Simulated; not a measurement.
# Nd2Ge6Cr2, PBEsol: a self-consistent calculation at fixed positions

Program: an electronic-structure code (development build), plane waves with its own PAW datasets. The cell is a slab in vacuum. It was generated, and needn't be a real material.

## Input

Lengths are in Å, energies in eV and positions fractional. Keys for the starting density, mixing and convergence are left out.

```yaml
crystal:
  lattice:
    - [6.293674, 0.0, 0.0]
    - [0.023841, 5.81779, 0.0]
    - [0.0, 0.0, 21.01417843]
  atoms:
    - { symbol: Nd, position: [0.255134, 0.740128, 0.5901869] }
    - { symbol: Nd, position: [0.2685, 0.249807, 0.42085585] }
    - { symbol: Ge, position: [0.028904, 0.227175, 0.54054627] }
    - { symbol: Ge, position: [0.017323, 0.754474, 0.44599272] }
    - { symbol: Ge, position: [0.707055, 0.202843, 0.40448881] }
    - { symbol: Ge, position: [0.415599, 0.728004, 0.44906463] }
    - { symbol: Ge, position: [0.465759, 0.210969, 0.55111267] }
    - { symbol: Ge, position: [0.790425, 0.795696, 0.59551119] }
    - { symbol: Cr, position: [0.759939, 0.985498, 0.498009] }
    - { symbol: Cr, position: [0.717919, 0.535445, 0.48805287] }
kpoints:
  mp_grid: { grid: [3, 3, 1], shift: [0.5, 0.0, 0.0] }
magnetization:
  spin_polarized: false
scf:
  occupations: { method: fermi_dirac, width: 0.0821 }
  lower_state_search: "off"
hamiltonian:
  pseudopotentials: { kind: paw }
  xc: pbesol
efield:
  axis: 3
  dipole_correction: true
  amplitude: -0.123
basis:
  ecutwfc: 420
```

## Result

- Free energy: -46684.7020 eV per cell, -4668.4702 eV per atom (its zero depends on the PAW datasets)
- Energy extrapolated to zero smearing: -46684.1478 eV per cell
- Valence electrons: 140
- k-points at the start of the run: 5
- Spin: not polarised

Electrons near each atom are the smooth valence density's integral over a sphere (radii in Å: Nd 1.40, Ge 1.40, Cr 1.40). The spheres may overlap, only waves up to 11 Å⁻¹ are summed, and the values aren't ionic charges.

| Atom | Electrons |
|---|---|
| Nd 1 | 11.47 |
| Nd 2 | 11.56 |
| Ge 3 | 12.85 |
| Ge 4 | 12.98 |
| Ge 5 | 12.87 |
| Ge 6 | 13.00 |
| Ge 7 | 12.79 |
| Ge 8 | 12.84 |
| Cr 9 | 13.72 |
| Cr 10 | 13.32 |

Long-wave Fourier components of the smooth valence density, as its integral over the cell times exp(-iG·r), in electrons:

| h k l | d, Å | Re | Im |
|---|---|---|---|
| 0 0 1 | 21.014 | -127 | -1.47 |
| 0 0 2 | 10.507 | 93.2 | 3.30 |
| 0 0 3 | 7.005 | -50.0 | -5.41 |
| 1 0 0 | 6.294 | -1.94 | 14.4 |
| 1 0 1 | 6.029 | 2.26 | -10.8 |
| 1 0 -1 | 6.029 | 0.91 | -16.5 |
| 0 1 0 | 5.818 | 10.2 | 4.22 |
| 0 1 1 | 5.607 | -17.9 | -1.33 |
| 0 1 -1 | 5.607 | 0.18 | -5.64 |
| 1 0 2 | 5.399 | -1.55 | 7.48 |
| 1 0 -2 | 5.399 | 0.27 | 16.4 |
| 0 0 4 | 5.253 | 10.7 | 7.26 |
| 0 1 2 | 5.090 | 16.7 | -2.52 |
| 0 1 -2 | 5.090 | -5.94 | 5.80 |

This state isn't known to be the ground state.
